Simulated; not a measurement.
# Pt5SbMnKNiF3, r2SCAN +U: a self-consistent calculation at fixed positions

Program: an electronic-structure code (development build), plane waves with its own PAW datasets. The cell is a stack of two films. It was generated, and needn't be a real material.

## Input

Lengths are in Å, energies in eV and positions fractional. Keys for the starting density, mixing and convergence are left out.

```yaml
crystal:
  lattice:
    - [4.1298, 0.016875, -0.016085]
    - [0.016875, 4.065733, -0.028908]
    - [-0.047542, -0.085444, 12.014259]
  atoms:
    - { symbol: Pt, position: [0.790214, 0.498168, 0.259132] }
    - { symbol: Pt, position: [0.296781, 0.995045, 0.260237] }
    - { symbol: Pt, position: [0.77827, 0.474775, 0.527101] }
    - { symbol: Pt, position: [0.279408, 0.975964, 0.527142] }
    - { symbol: Pt, position: [0.78227, 0.994196, 0.080735] }
    - { symbol: Sb, position: [0.784497, 0.992846, 0.390368] }
    - { symbol: Mn, position: [0.289463, 0.487308, 0.082661] }
    - { symbol: K, position: [0.579755, 0.188675, 0.742169] }
    - { symbol: Ni, position: [0.055532, 0.687479, 0.911608] }
    - { symbol: F, position: [0.068973, 0.674829, 0.740638] }
    - { symbol: F, position: [0.579756, 0.687357, 0.915541] }
    - { symbol: F, position: [0.087541, 0.183798, 0.907737] }
kpoints:
  mp_grid: { grid: [4, 5, 2], shift: [0.0, 0.5, 0.0] }
magnetization:
  spin_polarized: false
scf:
  occupations: { method: fermi_dirac, width: 0.0748 }
  lower_state_search: "off"
hamiltonian:
  pseudopotentials: { kind: paw }
  xc: r2scan
  hubbard:
    projectors: all-electron-ortho-atomic
    sites: [{ species: Mn, l: d, u_eff: 3.97 }]
basis:
  ecutwfc: 500
```

## Result

- Free energy: -82898.8324 eV per cell, -6908.2360 eV per atom (its zero depends on the PAW datasets)
- Energy extrapolated to zero smearing: -82898.7686 eV per cell
- Valence electrons: 168
- k-points at the start of the run: 22
- Spin: not polarised

Electrons near each atom are the smooth valence density's integral over a sphere (radii in Å: Pt 1.40, Sb 1.40, Mn 1.40, K 1.40, Ni 1.38, F 0.96). The spheres may overlap, only waves up to 11 Å⁻¹ are summed, and the values aren't ionic charges.

| Atom | Electrons |
|---|---|
| Pt 1 | 17.03 |
| Pt 2 | 17.01 |
| Pt 3 | 16.96 |
| Pt 4 | 16.94 |
| Pt 5 | 16.81 |
| Sb 6 | 13.56 |
| Mn 7 | 14.03 |
| K 8 | 7.86 |
| Ni 9 | 17.64 |
| F 10 | 6.68 |
| F 11 | 6.71 |
| F 12 | 6.71 |

Eigenvalues of the Hubbard occupation matrices (for one spin):

- Mn 7 3d: 0.04 0.07 0.82 0.95 0.97

Long-wave Fourier components of the smooth valence density, as its integral over the cell times exp(-iG·r), in electrons:

| h k l | d, Å | Re | Im |
|---|---|---|---|
| 0 0 1 | 12.013 | 6.20 | -21.6 |
| 0 0 2 | 6.006 | 15.1 | 5.94 |
| 1 0 0 | 4.130 | 15.7 | 7.33 |
| 0 1 0 | 4.065 | 6.15 | 13.9 |
| 0 0 3 | 4.004 | -13.3 | 19.3 |
| 1 0 -1 | 3.915 | -0.03 | -17.9 |
| 1 0 1 | 3.896 | 19.8 | -4.03 |
| 0 1 -1 | 3.868 | -5.16 | 21.8 |
| 0 1 1 | 3.834 | -18.1 | 0.71 |
| 1 0 -2 | 3.415 | 9.48 | -14.0 |
| 1 0 2 | 3.391 | 2.07 | 14.3 |
| 0 1 -2 | 3.389 | 12.9 | 1.50 |
| 0 1 2 | 3.345 | -11.7 | 10.1 |
| 0 0 4 | 3.003 | 15.5 | -12.8 |

This state isn't known to be the ground state.
